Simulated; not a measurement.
# Nb2P2, PBE +U: a self-consistent calculation at fixed positions

Program: an electronic-structure code (development build), plane waves with its own PAW datasets. The cell is a known structure type with other elements put in, at an estimated volume. It was generated, and needn't be a real material.

## Input

Lengths are in Å, energies in eV and positions fractional. Keys for the starting density, mixing and convergence are left out.

```yaml
crystal:
  lattice:
    - [0.0, 3.337628, 0.0]
    - [3.337628, 0.0, 0.0]
    - [1.668814, 1.668814, -5.708046]
  atoms:
    - { symbol: Nb, position: [0.0, 0.0, 0.0], spin: 1, spin_axis: [0.0396, 0.02359, -0.99894] }
    - { symbol: Nb, position: [0.75, 0.25, 0.5], spin: 1, spin_axis: [0.27146, 0.58809, -0.76188] }
    - { symbol: P, position: [0.5, 0.5, 0.0] }
    - { symbol: P, position: [0.25, 0.75, 0.5] }
kpoints:
  mp_grid: { grid: [6, 6, 3], shift: [0.5, 0.5, 0.5] }
magnetization:
  noncollinear: true
  spin_orbit: false
scf:
  occupations: { method: fermi_dirac, width: 0.0502 }
hamiltonian:
  pseudopotentials: { kind: paw }
  xc: pbe
  hubbard:
    projectors: all-electron-ortho-atomic
    sites: [{ species: Nb, l: d, u_eff: 1.33 }]
basis:
  ecutwfc: 420
```

## Result

- Free energy: -10613.5426 eV per cell, -2653.3856 eV per atom (its zero depends on the PAW datasets)
- Energy extrapolated to zero smearing: -10613.5245 eV per cell
- Valence electrons: 36
- k-points at the start of the run: 108
- Spin: spinor wavefunctions, with every site's spin moment under 0.01 μB

Electrons near each atom are the smooth valence density's integral over a sphere (radii in Å: Nb 1.40, P 1.39). The spheres may overlap, only waves up to 11 Å⁻¹ are summed, and the values aren't ionic charges.

| Atom | Electrons |
|---|---|
| Nb 1 | 11.71 |
| Nb 2 | 11.71 |
| P 3 | 5.15 |
| P 4 | 5.15 |

Eigenvalues of the Hubbard occupation matrices (spin and orbital together):

- Nb 1 4d: 0.37 0.37 0.45 0.45 0.48 0.48 0.48 0.48 0.51 0.51
- Nb 2 4d: 0.37 0.37 0.45 0.45 0.48 0.48 0.48 0.48 0.51 0.51

Long-wave Fourier components of the smooth valence density, as its integral over the cell times exp(-iG·r), in electrons:

| h k l | d, Å | Re | Im |
|---|---|---|---|
| 0 1 0 | 3.204 | 5.26 | -5.26 |
| 0 1 1 | 3.204 | 5.26 | 5.26 |
| 1 0 0 | 3.204 | 5.26 | 5.26 |
| 1 0 1 | 3.204 | 5.26 | -5.26 |
| 0 0 2 | 2.854 | 16.1 | 0.00 |
| 0 1 2 | 2.509 | 4.29 | -4.29 |
| 0 1 -1 | 2.509 | 4.29 | 4.29 |
| 1 0 2 | 2.509 | 4.29 | 4.29 |
| 1 0 -1 | 2.509 | 4.29 | -4.29 |
| 1 1 0 | 2.181 | 9.77 | 0.00 |
| 1 1 2 | 2.181 | 9.77 | 0.00 |
| 1 -1 1 | 2.181 | 9.78 | 0.00 |
| 1 -1 -1 | 2.181 | 9.78 | 0.00 |
| 0 1 3 | 1.885 | 3.07 | 3.07 |

This state isn't known to be the ground state.
